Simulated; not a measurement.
# As4Ru2, r2SCAN with spin-orbit coupling: a self-consistent calculation at fixed positions

Program: an electronic-structure code (development build), plane waves with its own PAW datasets. The cell is a known structure type with other elements put in, at an estimated volume. It was generated, and needn't be a real material.

## Input

Lengths are in Å, energies in eV and positions fractional. Keys for the starting density, mixing and convergence are left out.

```yaml
crystal:
  lattice:
    - [3.683838, 0.0, 0.0]
    - [0.0, 3.683838, 0.0]
    - [0.0, 0.0, 7.544999]
  atoms:
    - { symbol: As, position: [0.0, 0.5, 0.33] }
    - { symbol: As, position: [0.5, 0.0, 0.67] }
    - { symbol: As, position: [0.0, 0.0, 0.0] }
    - { symbol: As, position: [0.5, 0.5, 0.0] }
    - { symbol: Ru, position: [0.0, 0.5, 0.735] }
    - { symbol: Ru, position: [0.5, 0.0, 0.265] }
kpoints:
  mp_grid: { grid: [5, 5, 3], shift: [0.5, 0.5, 0.5] }
magnetization:
  noncollinear: true
  spin_orbit: true
scf:
  occupations: { method: gaussian, width: 0.0201 }
hamiltonian:
  pseudopotentials: { kind: paw_fr }
  xc: r2scan
basis:
  ecutwfc: 500
```

## Result

- Free energy: -31211.7926 eV per cell, -5201.9654 eV per atom (its zero depends on the PAW datasets)
- Energy extrapolated to zero smearing: -31211.7918 eV per cell
- Valence electrons: 92
- k-points at the start of the run: 12
- Spin: spinor wavefunctions, with every site's spin moment under 0.01 μB

Electrons near each atom are the smooth valence density's integral over a sphere (radii in Å: As 1.40, Ru 1.40). The spheres may overlap, only waves up to 11 Å⁻¹ are summed, and the values aren't ionic charges.

| Atom | Electrons |
|---|---|
| As 1 | 14.05 |
| As 2 | 14.05 |
| As 3 | 14.28 |
| As 4 | 14.28 |
| Ru 5 | 15.10 |
| Ru 6 | 15.10 |

Long-wave Fourier components of the smooth valence density, as its integral over the cell times exp(-iG·r), in electrons:

| h k l | d, Å | Re | Im |
|---|---|---|---|
| 0 0 1 | 7.545 | 11.5 | 0.00 |
| 0 0 2 | 3.772 | -12.0 | 0.00 |
| 0 1 1 | 3.310 | 0.00 | -2.29 |
| 0 1 -1 | 3.310 | 0.00 | 2.29 |
| 1 0 1 | 3.310 | 0.00 | 2.29 |
| 1 0 -1 | 3.310 | 0.00 | -2.29 |
| 0 1 2 | 2.636 | 0.00 | -12.4 |
| 0 1 -2 | 2.636 | 0.00 | 12.4 |
| 1 0 2 | 2.636 | 0.00 | 12.4 |
| 1 0 -2 | 2.636 | 0.00 | -12.4 |
| 1 1 0 | 2.605 | -16.6 | 0.00 |
| 1 -1 0 | 2.605 | -16.6 | 0.00 |
| 0 0 3 | 2.515 | 39.6 | 0.00 |
| 1 1 1 | 2.462 | 27.1 | 0.00 |

This state isn't known to be the ground state.
